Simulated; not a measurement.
# O2Y2N, r2SCAN: a self-consistent calculation at fixed positions

Program: an electronic-structure code (development build), plane waves with its own PAW datasets. The cell is a crystal's, with a point defect. It was generated, and needn't be a real material.

## Input

Lengths are in Å, energies in eV and positions fractional. Keys for the starting density, mixing and convergence are left out.

```yaml
crystal:
  lattice:
    - [-5.287981, 2.644081, 2.641435]
    - [2.645593, 0.000395, 2.644245]
    - [2.644541, 2.643737, 0.001447]
  atoms:
    - { symbol: O, position: [0.235269, 0.723152, 0.74939] }
    - { symbol: O, position: [0.749505, 0.265239, 0.239338] }
    - { symbol: "Y", position: [0.002977, 0.998148, 0.99362] }
    - { symbol: "Y", position: [0.483777, 0.49974, 0.46879] }
    - { symbol: "N", position: [0.198304, 0.099729, 0.564483] }
kpoints:
  mp_grid: { grid: [3, 6, 6], shift: [0.0, 0.0, 0.0] }
magnetization:
  spin_polarized: false
scf:
  occupations: { method: tetrahedron }
  lower_state_search: "off"
hamiltonian:
  pseudopotentials: { kind: paw }
  xc: r2scan
basis:
  ecutwfc: 500
```

## Result

- Free energy: -9244.1596 eV per cell, -1848.8319 eV per atom (its zero depends on the PAW datasets)
- Valence electrons: 39
- k-points at the start of the run: 56
- Spin: not polarised

Electrons near each atom are the smooth valence density's integral over a sphere (radii in Å: O 0.95, Y 1.40, N 1.02). The spheres may overlap, only waves up to 11 Å⁻¹ are summed, and the values aren't ionic charges.

| Atom | Electrons |
|---|---|
| O 1 | 6.04 |
| O 2 | 5.56 |
| Y 3 | 9.00 |
| Y 4 | 9.10 |
| N 5 | 5.75 |

Long-wave Fourier components of the smooth valence density, as its integral over the cell times exp(-iG·r), in electrons:

| h k l | d, Å | Re | Im |
|---|---|---|---|
| 1 0 0 | 6.105 | 2.00 | -5.34 |
| 1 -1 -1 | 3.190 | -3.03 | 0.62 |
| 0 1 0 | 3.188 | 1.62 | -2.56 |
| 0 0 1 | 3.188 | -2.95 | 0.30 |
| 0 1 1 | 3.054 | -0.09 | 3.73 |
| 1 -1 0 | 3.053 | 4.81 | -1.52 |
| 2 0 0 | 3.052 | -1.16 | -2.12 |
| 1 0 -1 | 3.052 | -0.63 | 1.70 |
| 2 -1 -1 | 2.644 | 16.8 | 2.85 |
| 1 0 1 | 2.644 | 17.2 | 5.14 |
| 1 1 0 | 2.643 | 16.0 | -1.80 |
| 2 -1 0 | 2.427 | -0.09 | -3.84 |
| 1 1 1 | 2.426 | 0.87 | 0.88 |
| 2 0 -1 | 2.425 | 0.41 | 2.00 |

This state isn't known to be the ground state.
